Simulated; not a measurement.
# Se8Tb4K2Cu2, r2SCAN: a self-consistent calculation at fixed positions

Program: an electronic-structure code (development build), plane waves with its own PAW datasets. The cell is a known structure type with other elements put in, at an estimated volume. It was generated, and needn't be a real material.

## Input

Lengths are in Å, energies in eV and positions fractional. Keys for the starting density, mixing and convergence are left out.

```yaml
crystal:
  lattice:
    - [4.069881, 0.0, 0.0]
    - [2.03494, -6.884662, 0.0]
    - [0.0, 0.0, -14.062572]
  atoms:
    - { symbol: Se, position: [0.43253, 0.13494, 0.75] }
    - { symbol: Se, position: [0.56747, 0.86506, 0.25] }
    - { symbol: Tb, position: [0.36587, 0.26826, 0.93709] }
    - { symbol: Tb, position: [0.63413, 0.73174, 0.43709] }
    - { symbol: Tb, position: [0.63413, 0.73174, 0.06291] }
    - { symbol: Tb, position: [0.36587, 0.26826, 0.56291] }
    - { symbol: K, position: [0.1095, 0.781, 0.75] }
    - { symbol: K, position: [0.8905, 0.219, 0.25] }
    - { symbol: Cu, position: [0.83765, 0.3247, 0.75] }
    - { symbol: Cu, position: [0.16235, 0.6753, 0.25] }
    - { symbol: Se, position: [0.26412, 0.47176, 0.38886] }
    - { symbol: Se, position: [0.73588, 0.52824, 0.88886] }
    - { symbol: Se, position: [0.73588, 0.52824, 0.61114] }
    - { symbol: Se, position: [0.26412, 0.47176, 0.11114] }
    - { symbol: Se, position: [0.0, 0.0, 0.0] }
    - { symbol: Se, position: [0.0, 0.0, 0.5] }
kpoints:
  mp_grid: { grid: [5, 3, 2], shift: [0.0, 0.5, 0.5] }
magnetization:
  spin_polarized: false
scf:
  occupations: { method: gaussian, width: 0.0723 }
hamiltonian:
  pseudopotentials: { kind: paw }
  xc: r2scan
basis:
  ecutwfc: 500
```

## Result

- Free energy: -100004.9427 eV per cell, -6250.3089 eV per atom (its zero depends on the PAW datasets)
- Energy extrapolated to zero smearing: -100004.9427 eV per cell
- Valence electrons: 260
- k-points at the start of the run: 15 (the crystal's symmetry wasn't imposed)
- Spin: not polarised

Electrons near each atom are the smooth valence density's integral over a sphere (radii in Å: Se 1.40, Tb 1.40, K 1.40, Cu 1.40). The spheres may overlap, only waves up to 11 Å⁻¹ are summed, and the values aren't ionic charges.

| Atom | Electrons |
|---|---|
| Se 1 | 15.26 |
| Se 2 | 15.26 |
| Tb 3 | 16.77 |
| Tb 4 | 16.77 |
| Tb 5 | 16.77 |
| Tb 6 | 16.77 |
| K 7 | 7.88 |
| K 8 | 7.88 |
| Cu 9 | 18.70 |
| Cu 10 | 18.70 |
| Se 11 | 15.25 |
| Se 12 | 15.25 |
| Se 13 | 15.25 |
| Se 14 | 15.25 |
| Se 15 | 15.18 |
| Se 16 | 15.18 |

Long-wave Fourier components of the smooth valence density, as its integral over the cell times exp(-iG·r), in electrons:

| h k l | d, Å | Re | Im |
|---|---|---|---|
| 0 0 2 | 7.031 | 6.26 | 0.01 |
| 0 1 0 | 6.885 | -30.0 | 0.00 |
| 0 1 1 | 6.183 | 56.9 | 0.00 |
| 0 1 -1 | 6.183 | -56.9 | 0.00 |
| 0 1 2 | 4.919 | 7.68 | -0.01 |
| 0 1 -2 | 4.919 | 7.68 | 0.01 |
| 1 0 0 | 3.903 | -12.2 | 0.00 |
| 1 1 0 | 3.903 | -12.2 | 0.00 |
| 0 1 3 | 3.875 | 6.93 | 0.00 |
| 0 1 -3 | 3.875 | -6.93 | 0.00 |
| 1 0 1 | 3.761 | -25.6 | 0.02 |
| 1 0 -1 | 3.761 | 25.6 | 0.02 |
| 1 1 1 | 3.761 | 25.6 | -0.02 |
| 1 1 -1 | 3.761 | -25.6 | -0.02 |

This state isn't known to be the ground state.
